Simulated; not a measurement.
# Zr3SiO8, a composed functional: a self-consistent calculation at fixed positions

Program: an electronic-structure code (development build), plane waves with its own PAW datasets. The cell is a known structure type with other elements put in, then strained and with its atoms displaced. It was generated, and needn't be a real material.

## Input

Lengths are in Å, energies in eV and positions fractional. Keys for the starting density, mixing and convergence are left out.

```yaml
crystal:
  lattice:
    - [-0.007296, 5.088801, -0.004169]
    - [5.059264, -0.007296, 0.029461]
    - [2.495223, 2.545105, -5.318429]
  atoms:
    - { symbol: Zr, position: [0.510212, 0.498831, 0.005296] }
    - { symbol: Zr, position: [0.74795, 0.253895, 0.489011] }
    - { symbol: Zr, position: [0.259769, 0.742259, 0.501513] }
    - { symbol: Si, position: [0.999983, 0.017269, 0.007104] }
    - { symbol: O, position: [0.544865, 0.539657, 0.322009] }
    - { symbol: O, position: [0.45716, 0.849818, 0.685756] }
    - { symbol: O, position: [0.134761, 0.15058, 0.315642] }
    - { symbol: O, position: [0.863785, 0.460198, 0.674305] }
    - { symbol: O, position: [0.311578, 0.29027, 0.823599] }
    - { symbol: O, position: [0.695897, 0.125206, 0.181151] }
    - { symbol: O, position: [0.862793, 0.861714, 0.837926] }
    - { symbol: O, position: [0.105814, 0.691422, 0.200229] }
kpoints:
  mp_grid: { grid: [4, 4, 4], shift: [0.5, 0.5, 0.0] }
magnetization:
  spin_polarized: false
scf:
  occupations: { method: gaussian, width: 0.1462 }
  lower_state_search: "off"
hamiltonian:
  pseudopotentials: { kind: paw }
  xc: { exchange: { b88: 0.3, pbe: 0.7 }, correlation: lyp }
basis:
  ecutwfc: 420
```

## Result

- Free energy: -17764.1689 eV per cell, -1480.3474 eV per atom (its zero depends on the PAW datasets)
- Energy extrapolated to zero smearing: -17764.1689 eV per cell
- Valence electrons: 88
- k-points at the start of the run: 32
- Spin: not polarised

Electrons near each atom are the smooth valence density's integral over a sphere (radii in Å: Zr 1.40, Si 1.40, O 0.95). The spheres may overlap, only waves up to 11 Å⁻¹ are summed, and the values aren't ionic charges.

| Atom | Electrons |
|---|---|
| Zr 1 | 9.97 |
| Zr 2 | 10.30 |
| Zr 3 | 10.20 |
| Si 4 | 4.74 |
| O 5 | 5.86 |
| O 6 | 5.79 |
| O 7 | 5.79 |
| O 8 | 5.79 |
| O 9 | 5.77 |
| O 10 | 5.81 |
| O 11 | 5.72 |
| O 12 | 5.72 |

Long-wave Fourier components of the smooth valence density, as its integral over the cell times exp(-iG·r), in electrons:

| h k l | d, Å | Re | Im |
|---|---|---|---|
| 0 0 1 | 5.331 | -6.66 | -1.58 |
| 1 0 1 | 4.595 | -4.49 | -0.12 |
| 0 1 0 | 4.591 | -7.03 | -0.15 |
| 1 0 0 | 4.590 | -6.18 | 1.50 |
| 0 1 1 | 4.550 | -5.07 | 0.02 |
| 1 -1 0 | 3.593 | -2.48 | -0.36 |
| 1 1 1 | 3.583 | -2.90 | -0.92 |
| 1 -1 1 | 2.992 | 19.1 | -0.47 |
| 1 1 0 | 2.983 | 16.4 | -0.08 |
| 1 -1 -1 | 2.966 | 18.7 | -1.51 |
| 1 1 2 | 2.964 | 16.9 | -0.98 |
| 0 1 -1 | 2.924 | 2.33 | -0.62 |
| 1 0 2 | 2.916 | -1.11 | 1.33 |
| 1 0 -1 | 2.912 | -0.73 | 2.01 |

This state isn't known to be the ground state.
